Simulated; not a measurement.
# Zn2P2Ca, PBE: a self-consistent calculation at fixed positions

Program: an electronic-structure code (development build), plane waves with its own PAW datasets. The cell is strained, with displaced atoms. It was generated, and needn't be a real material.

## Input

Lengths are in Å, energies in eV and positions fractional. Keys for the starting density, mixing and convergence are left out.

```yaml
crystal:
  lattice:
    - [2.06212, 3.699374, -0.111869]
    - [-2.055601, 3.695611, 0.048626]
    - [-0.271705, -0.061815, 6.983275]
  atoms:
    - { symbol: Zn, position: [0.335694, 0.300993, 0.649832] }
    - { symbol: Zn, position: [0.699128, 0.623408, 0.383732] }
    - { symbol: P, position: [0.3415, 0.352181, 0.210394] }
    - { symbol: P, position: [0.707945, 0.733509, 0.738051] }
    - { symbol: Ca, position: [0.018792, 0.964825, 0.994018] }
kpoints:
  mp_grid: { grid: [5, 5, 3], shift: [0.5, 0.0, 0.5] }
magnetization:
  spin_polarized: false
scf:
  occupations: { method: fermi_dirac }
  lower_state_search: "off"
hamiltonian:
  pseudopotentials: { kind: paw }
  xc: pbe
basis:
  ecutwfc: 420
```

## Result

- Free energy: -9968.4007 eV per cell, -1993.6801 eV per atom (its zero depends on the PAW datasets)
- Energy extrapolated to zero smearing: -9968.4004 eV per cell
- Valence electrons: 44
- k-points at the start of the run: 38
- Spin: not polarised

Electrons near each atom are the smooth valence density's integral over a sphere (radii in Å: Zn 1.40, P 1.39, Ca 1.40). The spheres may overlap, only waves up to 11 Å⁻¹ are summed, and the values aren't ionic charges.

| Atom | Electrons |
|---|---|
| Zn 1 | 11.37 |
| Zn 2 | 11.05 |
| P 3 | 4.42 |
| P 4 | 4.73 |
| Ca 5 | 8.54 |

Long-wave Fourier components of the smooth valence density, as its integral over the cell times exp(-iG·r), in electrons:

| h k l | d, Å | Re | Im |
|---|---|---|---|
| 0 0 1 | 6.967 | -5.33 | 1.91 |
| 1 1 0 | 3.697 | -7.01 | 0.96 |
| 1 0 0 | 3.592 | -3.23 | 0.43 |
| 0 1 0 | 3.590 | -4.94 | -0.30 |
| 0 0 2 | 3.483 | -0.04 | -0.66 |
| 1 0 -1 | 3.297 | 2.69 | -2.12 |
| 1 1 -1 | 3.289 | 20.2 | 6.35 |
| 0 1 1 | 3.272 | 18.7 | 4.29 |
| 1 1 1 | 3.243 | 4.18 | 0.05 |
| 0 1 -1 | 3.117 | 4.38 | -2.02 |
| 1 0 1 | 3.098 | 18.0 | -4.01 |
| 1 0 -2 | 2.602 | 20.7 | -0.16 |
| 0 1 2 | 2.578 | -7.00 | 1.09 |
| 1 1 -2 | 2.558 | -5.33 | -4.74 |

This state isn't known to be the ground state.
